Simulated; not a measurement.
# Ho4Si4, r2SCAN: a self-consistent calculation at fixed positions

Program: an electronic-structure code (development build), plane waves with its own PAW datasets. The cell is a known structure type with other elements put in, at an estimated volume. It was generated, and needn't be a real material.

## Input

Lengths are in Å, energies in eV and positions fractional. Keys for the starting density, mixing and convergence are left out.

```yaml
crystal:
  lattice:
    - [5.62233053, 0.0, 0.0]
    - [0.0, 7.52189607, 0.0]
    - [0.0, 0.0, 3.96140488]
  atoms:
    - { symbol: Ho, position: [0.13, 0.18, 0.25] }
    - { symbol: Ho, position: [0.87, 0.82, 0.75] }
    - { symbol: Ho, position: [0.63, 0.32, 0.75] }
    - { symbol: Ho, position: [0.37, 0.68, 0.25] }
    - { symbol: Si, position: [0.61, 0.03, 0.25] }
    - { symbol: Si, position: [0.39, 0.97, 0.75] }
    - { symbol: Si, position: [0.11, 0.47, 0.75] }
    - { symbol: Si, position: [0.89, 0.53, 0.25] }
kpoints:
  mp_grid: { grid: [3, 3, 5], shift: [0.0, 0.0, 0.5] }
magnetization:
  spin_polarized: false
scf:
  occupations: { method: cold, width: 0.034 }
  lower_state_search: standard
hamiltonian:
  pseudopotentials: { kind: paw }
  xc: r2scan
basis:
  ecutwfc: 500
```

## Result

- Free energy: -47872.7344 eV per cell, -5984.0918 eV per atom (its zero depends on the PAW datasets)
- Energy extrapolated to zero smearing: -47872.7305 eV per cell
- Valence electrons: 100
- k-points at the start of the run: 12
- Spin: not polarised

Electrons near each atom are the smooth valence density's integral over a sphere (radii in Å: Ho 1.40, Si 1.40). The spheres may overlap, only waves up to 11 Å⁻¹ are summed, and the values aren't ionic charges.

| Atom | Electrons |
|---|---|
| Ho 1 | 18.98 |
| Ho 2 | 18.98 |
| Ho 3 | 18.98 |
| Ho 4 | 18.98 |
| Si 5 | 3.60 |
| Si 6 | 3.60 |
| Si 7 | 3.60 |
| Si 8 | 3.60 |

Long-wave Fourier components of the smooth valence density, as its integral over the cell times exp(-iG·r), in electrons:

| h k l | d, Å | Re | Im |
|---|---|---|---|
| 1 1 0 | 4.503 | 12.5 | 0.00 |
| 1 -1 0 | 4.503 | 12.5 | 0.00 |
| 0 2 0 | 3.761 | -32.8 | 0.00 |
| 1 0 1 | 3.238 | -37.9 | 0.00 |
| 1 0 -1 | 3.238 | 37.9 | 0.00 |
| 1 2 0 | 3.126 | -30.2 | 0.00 |
| 1 -2 0 | 3.126 | 30.2 | 0.00 |
| 1 1 1 | 2.974 | -32.7 | 0.00 |
| 1 1 -1 | 2.974 | 32.7 | 0.00 |
| 1 -1 1 | 2.974 | 32.7 | 0.00 |
| 1 -1 -1 | 2.974 | -32.7 | 0.00 |
| 2 0 0 | 2.811 | -2.76 | 0.00 |
| 0 2 1 | 2.728 | -40.1 | 0.00 |
| 0 2 -1 | 2.728 | 40.1 | 0.00 |

This state isn't known to be the ground state.
